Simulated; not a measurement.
# CsNb, r2SCAN: a self-consistent calculation at fixed positions

Program: an electronic-structure code (development build), plane waves with its own PAW datasets. The cell is a known structure type with other elements put in, at an estimated volume. It was generated, and needn't be a real material.

## Input

Lengths are in Å, energies in eV and positions fractional. Keys for the starting density, mixing and convergence are left out.

```yaml
crystal:
  lattice:
    - [3.98773905, 0.0, 0.0]
    - [0.0, 3.98773905, 0.0]
    - [0.0, 0.0, 3.98773905]
  atoms:
    - { symbol: Cs, position: [0.0, 0.0, 0.0] }
    - { symbol: Nb, position: [0.5, 0.5, 0.5] }
kpoints:
  mp_grid: { grid: [5, 5, 5], shift: [0.0, 0.0, 0.0] }
magnetization:
  spin_polarized: false
scf:
  occupations: { method: cold, width: 0.1508 }
  lower_state_search: "off"
hamiltonian:
  pseudopotentials: { kind: paw }
  xc: r2scan
basis:
  ecutwfc: 500
```

## Result

- Free energy: -10244.0761 eV per cell, -5122.0381 eV per atom (its zero depends on the PAW datasets)
- Energy extrapolated to zero smearing: -10244.0788 eV per cell
- Valence electrons: 22
- k-points at the start of the run: 10
- Spin: not polarised

Electrons near each atom are the smooth valence density's integral over a sphere (radii in Å: Cs 1.40, Nb 1.40). The spheres may overlap, only waves up to 11 Å⁻¹ are summed, and the values aren't ionic charges.

| Atom | Electrons |
|---|---|
| Cs 1 | 6.74 |
| Nb 2 | 11.00 |

Long-wave Fourier components of the smooth valence density, as its integral over the cell times exp(-iG·r), in electrons:

| h k l | d, Å | Re | Im |
|---|---|---|---|
| 0 0 1 | 3.988 | -4.09 | 0.00 |
| 0 1 0 | 3.988 | -4.09 | 0.00 |
| 1 0 0 | 3.988 | -4.09 | 0.00 |
| 0 1 1 | 2.820 | 8.75 | 0.00 |
| 0 1 -1 | 2.820 | 8.75 | 0.00 |
| 1 0 1 | 2.820 | 8.75 | 0.00 |
| 1 0 -1 | 2.820 | 8.75 | 0.00 |
| 1 1 0 | 2.820 | 8.75 | 0.00 |
| 1 -1 0 | 2.820 | 8.75 | 0.00 |
| 1 1 1 | 2.302 | -3.33 | 0.00 |
| 1 1 -1 | 2.302 | -3.33 | 0.00 |
| 1 -1 1 | 2.302 | -3.33 | 0.00 |
| 1 -1 -1 | 2.302 | -3.33 | 0.00 |
| 0 0 2 | 1.994 | 4.47 | 0.00 |

This state isn't known to be the ground state.
